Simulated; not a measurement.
# Sn2Cu8Te6, r2SCAN: a self-consistent calculation at fixed positions

Program: an electronic-structure code (development build), plane waves with its own PAW datasets. The cell is a known structure type with other elements put in, then strained and with its atoms displaced. It was generated, and needn't be a real material.

## Input

Lengths are in Å, energies in eV and positions fractional. Keys for the starting density, mixing and convergence are left out.

```yaml
crystal:
  lattice:
    - [0.004214, 7.798802, -0.013879]
    - [7.83881, 0.004214, 0.008354]
    - [3.915342, 3.911759, -5.741934]
  atoms:
    - { symbol: Sn, position: [0.964705, 0.960204, 0.979244] }
    - { symbol: Sn, position: [0.525554, 0.522792, 0.984699] }
    - { symbol: Cu, position: [0.714348, 0.313395, 0.803388] }
    - { symbol: Cu, position: [0.208295, 0.449206, 0.766741] }
    - { symbol: Cu, position: [0.50772, 0.994086, 0.723752] }
    - { symbol: Cu, position: [0.024134, 0.820212, 0.675035] }
    - { symbol: Cu, position: [0.707203, 0.516394, 0.264027] }
    - { symbol: Cu, position: [0.217084, 0.730144, 0.278694] }
    - { symbol: Cu, position: [0.974452, 0.195232, 0.302615] }
    - { symbol: Cu, position: [0.484216, 0.991049, 0.288547] }
    - { symbol: Te, position: [0.822889, 0.26879, 0.058678] }
    - { symbol: Te, position: [0.371405, 0.187992, 0.967765] }
    - { symbol: Te, position: [0.206432, 0.643527, 0.977531] }
    - { symbol: Te, position: [0.688923, 0.836059, 0.965013] }
    - { symbol: Te, position: [0.251048, 0.260361, 0.553514] }
    - { symbol: Te, position: [0.7151, 0.719409, 0.558082] }
kpoints:
  mp_grid: { grid: [3, 3, 3], shift: [0.0, 0.0, 0.5] }
magnetization:
  spin_polarized: false
scf:
  occupations: { method: fermi_dirac }
  lower_state_search: "off"
hamiltonian:
  pseudopotentials: { kind: paw }
  xc: r2scan
basis:
  ecutwfc: 500
```

## Result

- Free energy: -107085.2729 eV per cell, -6692.8296 eV per atom (its zero depends on the PAW datasets)
- Energy extrapolated to zero smearing: -107085.1866 eV per cell
- Valence electrons: 276
- k-points at the start of the run: 14
- Spin: not polarised

Electrons near each atom are the smooth valence density's integral over a sphere (radii in Å: Sn 1.40, Cu 1.40, Te 1.40). The spheres may overlap, only waves up to 11 Å⁻¹ are summed, and the values aren't ionic charges.

| Atom | Electrons |
|---|---|
| Sn 1 | 12.49 |
| Sn 2 | 12.57 |
| Cu 3 | 18.79 |
| Cu 4 | 18.47 |
| Cu 5 | 18.26 |
| Cu 6 | 18.23 |
| Cu 7 | 18.22 |
| Cu 8 | 18.07 |
| Cu 9 | 18.18 |
| Cu 10 | 18.26 |
| Te 11 | 14.37 |
| Te 12 | 14.26 |
| Te 13 | 14.21 |
| Te 14 | 14.51 |
| Te 15 | 14.19 |
| Te 16 | 14.24 |

Long-wave Fourier components of the smooth valence density, as its integral over the cell times exp(-iG·r), in electrons:

| h k l | d, Å | Re | Im |
|---|---|---|---|
| 0 1 0 | 6.480 | 3.79 | -0.86 |
| 0 1 1 | 6.467 | -6.54 | -10.6 |
| 1 0 1 | 6.461 | -1.86 | 7.40 |
| 1 0 0 | 6.440 | -8.96 | 5.28 |
| 0 0 1 | 5.739 | 32.5 | 13.2 |
| 1 1 1 | 5.532 | -17.8 | -10.2 |
| 1 -1 0 | 5.526 | -12.3 | -0.64 |
| 1 -1 1 | 3.989 | -5.71 | 21.8 |
| 1 1 2 | 3.985 | -0.07 | 27.3 |
| 1 1 0 | 3.981 | 0.23 | 3.83 |
| 1 -1 -1 | 3.973 | -13.6 | -7.50 |
| 0 2 1 | 3.919 | -31.4 | 1.01 |
| 2 0 1 | 3.899 | 11.9 | 4.51 |
| 0 1 -1 | 3.441 | -12.3 | -7.60 |

This state isn't known to be the ground state.
